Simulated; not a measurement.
# Nd4In2Zn10, PBE: a self-consistent calculation at fixed positions

Program: an electronic-structure code (development build), plane waves with its own PAW datasets. The cell is disordered. It was generated, and needn't be a real material.

## Input

Lengths are in Å, energies in eV and positions fractional. Keys for the starting density, mixing and convergence are left out.

```yaml
crystal:
  lattice:
    - [8.170467, -0.401847, 1.086815]
    - [-0.349002, 7.31353, 0.924145]
    - [1.275653, -0.564004, 6.050243]
  atoms:
    - { symbol: Nd, position: [0.704744, 0.205452, 0.367234] }
    - { symbol: Nd, position: [0.329247, 0.890807, 0.354309] }
    - { symbol: Nd, position: [0.277795, 0.298385, 0.572081] }
    - { symbol: Nd, position: [0.677638, 0.646817, 0.213986] }
    - { symbol: In, position: [0.512898, 0.851307, 0.709888] }
    - { symbol: In, position: [0.27292, 0.204179, 0.062365] }
    - { symbol: Zn, position: [0.917029, 0.110289, 0.637513] }
    - { symbol: Zn, position: [0.369015, 0.549457, 0.950736] }
    - { symbol: Zn, position: [0.892746, 0.777681, 0.49478] }
    - { symbol: Zn, position: [0.651531, 0.019748, 0.976844] }
    - { symbol: Zn, position: [0.920499, 0.429581, 0.75279] }
    - { symbol: Zn, position: [0.110356, 0.740544, 0.116795] }
    - { symbol: Zn, position: [0.04544, 0.40948, 0.321518] }
    - { symbol: Zn, position: [0.17399, 0.637413, 0.740252] }
    - { symbol: Zn, position: [0.963269, 0.861654, 0.862862] }
    - { symbol: Zn, position: [0.602953, 0.346753, 0.925423] }
kpoints:
  mp_grid: { grid: [3, 3, 3], shift: [0.5, 0.5, 0.5] }
magnetization:
  spin_polarized: false
scf:
  occupations: { method: fermi_dirac }
  lower_state_search: "off"
hamiltonian:
  pseudopotentials: { kind: paw }
  xc: pbe
basis:
  ecutwfc: 420
```

## Result

- Free energy: -73702.2800 eV per cell, -4606.3925 eV per atom (its zero depends on the PAW datasets)
- Energy extrapolated to zero smearing: -73701.0199 eV per cell
- Valence electrons: 202
- k-points at the start of the run: 14
- Spin: not polarised

Electrons near each atom are the smooth valence density's integral over a sphere (radii in Å: Nd 1.40, In 1.40, Zn 1.40). The spheres may overlap, only waves up to 11 Å⁻¹ are summed, and the values aren't ionic charges.

| Atom | Electrons |
|---|---|
| Nd 1 | 11.55 |
| Nd 2 | 11.62 |
| Nd 3 | 11.61 |
| Nd 4 | 11.55 |
| In 5 | 11.56 |
| In 6 | 11.61 |
| Zn 7 | 11.40 |
| Zn 8 | 11.41 |
| Zn 9 | 11.19 |
| Zn 10 | 11.41 |
| Zn 11 | 11.33 |
| Zn 12 | 11.45 |
| Zn 13 | 11.26 |
| Zn 14 | 11.53 |
| Zn 15 | 11.37 |
| Zn 16 | 11.34 |

Long-wave Fourier components of the smooth valence density, as its integral over the cell times exp(-iG·r), in electrons:

| h k l | d, Å | Re | Im |
|---|---|---|---|
| 1 0 0 | 7.739 | 10.6 | -2.89 |
| 0 1 0 | 7.347 | -3.58 | 6.49 |
| 0 0 1 | 5.840 | 8.40 | 13.8 |
| 1 0 1 | 5.678 | -20.6 | 3.44 |
| 1 -1 0 | 5.590 | -13.5 | 5.40 |
| 1 1 0 | 5.101 | -2.58 | 22.4 |
| 0 1 1 | 4.692 | -8.47 | 4.82 |
| 1 -1 1 | 4.529 | -11.3 | -10.5 |
| 0 1 -1 | 4.460 | -6.25 | 4.27 |
| 1 1 1 | 4.457 | -0.29 | 28.4 |
| 1 0 -1 | 4.048 | -16.4 | -10.7 |
| 2 0 1 | 3.890 | -20.5 | -2.16 |
| 2 0 0 | 3.870 | -1.14 | -1.40 |
| 1 -1 -1 | 3.678 | 19.6 | -9.31 |

This state isn't known to be the ground state.
